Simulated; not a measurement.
# O2TmRb, PBE with spin-orbit coupling: a self-consistent calculation at fixed positions

Program: an electronic-structure code (development build), plane waves with its own PAW datasets. The cell is strained, with displaced atoms. It was generated, and needn't be a real material.

## Input

Lengths are in Å, energies in eV and positions fractional. Keys for the starting density, mixing and convergence are left out.

```yaml
crystal:
  lattice:
    - [1.692028, 2.976192, 0.080979]
    - [-1.738847, 3.003224, 0.029955]
    - [0.111524, -1.872738, 6.57169]
  atoms:
    - { symbol: O, position: [0.235256, 0.216502, 0.674574] }
    - { symbol: O, position: [0.758798, 0.801889, 0.315695] }
    - { symbol: Tm, position: [0.461513, 0.560158, 0.495098], spin: 2, spin_axis: [0.01632, -0.27402, 0.96158] }
    - { symbol: Rb, position: [0.984885, 0.025116, 0.010963] }
kpoints:
  mp_grid: { grid: [6, 6, 3], shift: [0.0, 0.5, 0.5] }
magnetization:
  noncollinear: true
  spin_orbit: true
scf:
  occupations: { method: fermi_dirac }
hamiltonian:
  pseudopotentials: { kind: paw_fr }
  xc: pbe
basis:
  ecutwfc: 420
```

## Result

- Free energy: -17334.3172 eV per cell, -4333.5793 eV per atom (its zero depends on the PAW datasets)
- Energy extrapolated to zero smearing: -17334.2431 eV per cell
- Valence electrons: 44
- k-points at the start of the run: 108
- Spin: spinor wavefunctions
- Total spin moment of the cell: about (1.0, -1.2, -0.2) μB

Electrons near each atom are the smooth valence density's integral over a sphere (radii in Å: O 0.95, Tm 1.40, Rb 1.40). The spheres may overlap, only waves up to 11 Å⁻¹ are summed, and the values aren't ionic charges. The spin moments are the program's own, under a smooth weight round each atom that overlaps its neighbours', so an atom can show some of a neighbour's spin and they needn't add up to the total.

| Atom | Electrons | Spin moment (x, y, z), μB |
|---|---|---|
| O 1 | 5.65 | 0.05, -0.07, -0.01 |
| O 2 | 5.66 | 0.05, -0.06, -0.01 |
| Tm 3 | 20.91 | 0.87, -1.10, -0.20 |
| Rb 4 | 7.53 | 0.00, 0.00, 0.00 |

Long-wave Fourier components of the smooth valence density, as the integral over the cell of the density times exp(-iG·r), in electrons:

| h k l | d, Å | Re | Im |
|---|---|---|---|
| 0 0 1 | 6.603 | -18.4 | -1.29 |
| 0 0 2 | 3.301 | 14.9 | 0.01 |
| 0 1 0 | 2.959 | -7.93 | 4.94 |
| 1 0 0 | 2.940 | -10.3 | -3.29 |
| 1 1 -1 | 2.938 | -10.2 | 2.52 |
| 1 1 0 | 2.890 | 10.7 | -2.00 |
| 0 1 -1 | 2.873 | 9.20 | -5.65 |
| 1 0 -1 | 2.797 | 10.3 | 3.86 |
| 1 0 1 | 2.587 | 24.2 | 4.28 |
| 0 1 1 | 2.555 | 22.7 | -5.69 |
| 1 1 -2 | 2.517 | 23.7 | -3.19 |
| 1 1 1 | 2.429 | -5.22 | 1.00 |
| 0 1 -2 | 2.398 | -5.00 | 5.17 |
| 1 0 -2 | 2.320 | -5.05 | -1.97 |

This state isn't known to be the ground state. An open f shell has many self-consistent states, and a run often ends in a higher one.
